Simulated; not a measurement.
# Cr4P4, PBE: a self-consistent calculation at fixed positions

Program: an electronic-structure code (development build), plane waves with its own PAW datasets. The cell is strained, with displaced atoms. It was generated, and needn't be a real material.

## Input

Lengths are in Å, energies in eV and positions fractional. Keys for the starting density, mixing and convergence are left out.

```yaml
crystal:
  lattice:
    - [6.031721, 0.048716, 0.04417]
    - [0.044008, 5.521705, -0.011083]
    - [0.023275, -0.006464, 3.170021]
  atoms:
    - { symbol: Cr, position: [0.17433, 0.999229, 0.260826] }
    - { symbol: Cr, position: [0.841864, 0.006292, 0.757474] }
    - { symbol: Cr, position: [0.658551, 0.49923, 0.740948] }
    - { symbol: Cr, position: [0.345781, 0.505345, 0.24815] }
    - { symbol: P, position: [0.611316, 0.211945, 0.249011] }
    - { symbol: P, position: [0.372516, 0.779889, 0.752678] }
    - { symbol: P, position: [0.129785, 0.296403, 0.756919] }
    - { symbol: P, position: [0.866473, 0.698169, 0.242145] }
kpoints:
  mp_grid: { grid: [3, 3, 6], shift: [0.5, 0.5, 0.0] }
magnetization:
  spin_polarized: false
scf:
  occupations: { method: fermi_dirac }
  lower_state_search: "off"
hamiltonian:
  pseudopotentials: { kind: paw }
  xc: pbe
basis:
  ecutwfc: 420
```

## Result

- Free energy: -16535.7234 eV per cell, -2066.9654 eV per atom (its zero depends on the PAW datasets)
- Energy extrapolated to zero smearing: -16535.5962 eV per cell
- Valence electrons: 76
- k-points at the start of the run: 28
- Spin: not polarised

Electrons near each atom are the smooth valence density's integral over a sphere (radii in Å: Cr 1.40, P 1.39). The spheres may overlap, only waves up to 11 Å⁻¹ are summed, and the values aren't ionic charges.

| Atom | Electrons |
|---|---|
| Cr 1 | 13.98 |
| Cr 2 | 13.89 |
| Cr 3 | 14.21 |
| Cr 4 | 14.28 |
| P 5 | 5.04 |
| P 6 | 5.17 |
| P 7 | 4.93 |
| P 8 | 4.89 |

Long-wave Fourier components of the smooth valence density, as the integral over the cell of the density times exp(-iG·r), in electrons:

| h k l | d, Å | Re | Im |
|---|---|---|---|
| 1 0 0 | 6.031 | -1.76 | -0.68 |
| 0 1 0 | 5.521 | -0.70 | -0.07 |
| 1 1 0 | 4.105 | 22.1 | -1.09 |
| 1 -1 0 | 4.040 | 20.8 | -0.47 |
| 0 0 1 | 3.170 | -0.42 | 0.00 |
| 2 0 0 | 3.015 | -16.5 | 1.16 |
| 1 0 1 | 2.823 | -25.9 | 1.53 |
| 1 0 -1 | 2.789 | 26.2 | -0.76 |
| 0 2 0 | 2.761 | 30.3 | -1.37 |
| 0 1 -1 | 2.754 | -0.43 | 0.02 |
| 0 1 1 | 2.744 | 0.82 | 0.00 |
| 2 1 0 | 2.664 | -6.75 | 0.26 |
| 2 -1 0 | 2.629 | 3.01 | 0.86 |
| 1 2 0 | 2.526 | 0.91 | -0.18 |

This state isn't known to be the ground state. Spin polarisation was switched off, and a magnetic state may lie much lower.
